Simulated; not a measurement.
# Ba2Mg2S2Te2, PBE: a self-consistent calculation at fixed positions

Program: an electronic-structure code (development build), plane waves with its own PAW datasets. The cell is a known structure type with other elements put in, at an estimated volume. It was generated, and needn't be a real material.

## Input

Lengths are in Å, energies in eV and positions fractional. Keys for the starting density, mixing and convergence are left out.

```yaml
crystal:
  lattice:
    - [4.412662, 0.0, 0.0]
    - [2.206331, -7.158283, 0.0]
    - [0.0, 0.0, -6.813514]
  atoms:
    - { symbol: Ba, position: [0.39205, 0.2159, 0.75] }
    - { symbol: Ba, position: [0.60795, 0.7841, 0.25] }
    - { symbol: Mg, position: [0.09778, 0.80444, 0.75] }
    - { symbol: Mg, position: [0.90222, 0.19556, 0.25] }
    - { symbol: S, position: [0.69394, 0.61212, 0.75] }
    - { symbol: S, position: [0.30606, 0.38788, 0.25] }
    - { symbol: Te, position: [0.0, 0.0, 0.0] }
    - { symbol: Te, position: [0.0, 0.0, 0.5] }
kpoints:
  mp_grid: { grid: [4, 3, 3], shift: [0.0, 0.0, 0.5] }
magnetization:
  spin_polarized: false
scf:
  occupations: { method: fermi_dirac }
  lower_state_search: "off"
hamiltonian:
  pseudopotentials: { kind: paw }
  xc: pbe
basis:
  ecutwfc: 420
```

## Result

- Free energy: -31514.8708 eV per cell, -3939.3588 eV per atom (its zero depends on the PAW datasets)
- Energy extrapolated to zero smearing: -31514.8707 eV per cell
- Valence electrons: 84
- k-points at the start of the run: 14
- Spin: not polarised

Electrons near each atom are the smooth valence density's integral over a sphere (radii in Å: Ba 1.40, Mg 1.40, S 1.32, Te 1.40). The spheres may overlap, only waves up to 11 Å⁻¹ are summed, and the values aren't ionic charges.

| Atom | Electrons |
|---|---|
| Ba 1 | 7.41 |
| Ba 2 | 7.41 |
| Mg 3 | 9.80 |
| Mg 4 | 9.80 |
| S 5 | 5.25 |
| S 6 | 5.25 |
| Te 7 | 14.74 |
| Te 8 | 14.74 |

Long-wave Fourier components of the smooth valence density, as its integral over the cell times exp(-iG·r), in electrons:

| h k l | d, Å | Re | Im |
|---|---|---|---|
| 0 1 0 | 7.158 | 30.2 | 0.00 |
| 0 1 1 | 4.935 | -9.53 | 0.00 |
| 0 1 -1 | 4.935 | 9.53 | 0.00 |
| 1 0 0 | 4.217 | 25.9 | 0.00 |
| 1 1 0 | 4.217 | 25.9 | 0.00 |
| 1 0 1 | 3.586 | 7.82 | 0.00 |
| 1 0 -1 | 3.586 | -7.82 | 0.00 |
| 1 1 1 | 3.586 | -7.82 | 0.00 |
| 1 1 -1 | 3.586 | 7.82 | 0.00 |
| 0 2 0 | 3.579 | 3.02 | 0.00 |
| 0 0 2 | 3.407 | -8.70 | 0.00 |
| 1 2 0 | 3.240 | 25.4 | 0.00 |
| 1 -1 0 | 3.240 | 25.4 | 0.00 |
| 0 2 1 | 3.169 | -0.28 | 0.00 |

This state isn't known to be the ground state.
